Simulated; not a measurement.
# Sr2B4Ir4, a composed functional: a self-consistent calculation at fixed positions

Program: an electronic-structure code (development build), plane waves with its own PAW datasets. The cell is strained, with displaced atoms. It was generated, and needn't be a real material.

## Input

Lengths are in Å, energies in eV and positions fractional. Keys for the starting density, mixing and convergence are left out.

```yaml
crystal:
  lattice:
    - [-0.037061, 4.804651, 3.124631]
    - [0.022752, -4.725975, 3.001873]
    - [5.435689, -0.073439, -3.075981]
  atoms:
    - { symbol: Sr, position: [0.976653, 0.999958, 0.970811] }
    - { symbol: Sr, position: [0.7436, 0.236952, 0.482143] }
    - { symbol: B, position: [0.339404, 0.73451, 0.03313] }
    - { symbol: B, position: [0.660882, 0.323842, 0.001777] }
    - { symbol: B, position: [0.507191, 0.620692, 0.536854] }
    - { symbol: B, position: [0.098447, 0.883334, 0.524594] }
    - { symbol: Ir, position: [0.387577, 0.403891, 0.718961] }
    - { symbol: Ir, position: [0.630962, 0.673636, 0.299752] }
    - { symbol: Ir, position: [0.433679, 0.875737, 0.771314] }
    - { symbol: Ir, position: [0.151498, 0.644858, 0.200215] }
kpoints:
  mp_grid: { grid: [2, 2, 2], shift: [0, 0, 0] }
magnetization:
  spin_polarized: false
scf:
  occupations: { method: fermi_dirac, width: 0.0321 }
hamiltonian:
  pseudopotentials: { kind: paw }
  xc: { preset: r2scan0, exx: 0.097 }
basis:
  ecutwfc: 500
```

## Result

The hybrid ran on the mesh above. Its free energy and density were then corrected to a 4×4×4 mesh, by adding the change that an r2SCAN run showed between the two meshes.

- Free energy: -55527.0701 eV per cell, -5552.7070 eV per atom (its zero depends on the PAW datasets)
- Valence electrons: 100
- k-points at the start of the run: 8
- Spin: not polarised

Electrons near each atom are the smooth valence density's integral over a sphere (radii in Å: Sr 1.40, B 1.15, Ir 1.40). The spheres may overlap, only waves up to 11 Å⁻¹ are summed, and the values aren't ionic charges.

| Atom | Electrons |
|---|---|
| Sr 1 | 8.18 |
| Sr 2 | 8.15 |
| B 3 | 3.78 |
| B 4 | 2.72 |
| B 5 | 3.76 |
| B 6 | 2.75 |
| Ir 7 | 16.35 |
| Ir 8 | 16.48 |
| Ir 9 | 16.60 |
| Ir 10 | 16.54 |

Long-wave Fourier components of the smooth valence density, as its integral over the cell times exp(-iG·r), in electrons:

| h k l | d, Å | Re | Im |
|---|---|---|---|
| 0 0 1 | 5.428 | -0.93 | 1.93 |
| 1 -1 0 | 4.764 | -0.43 | 10.5 |
| 1 0 -1 | 4.719 | -2.54 | 9.55 |
| 1 0 0 | 4.680 | -20.2 | -8.60 |
| 0 1 0 | 4.616 | -9.74 | 20.7 |
| 0 1 -1 | 4.606 | -10.9 | -6.90 |
| 1 -1 -1 | 3.603 | -2.07 | -3.05 |
| 1 -1 1 | 3.559 | -5.64 | 3.43 |
| 1 1 -1 | 3.062 | 1.34 | 3.43 |
| 1 0 -2 | 2.988 | 31.7 | 19.7 |
| 1 0 1 | 2.958 | 17.2 | -21.7 |
| 0 1 1 | 2.954 | 19.1 | 14.3 |
| 0 1 -2 | 2.946 | 15.5 | -25.3 |
| 2 -1 -1 | 2.765 | -6.78 | -5.44 |

This state isn't known to be the ground state.
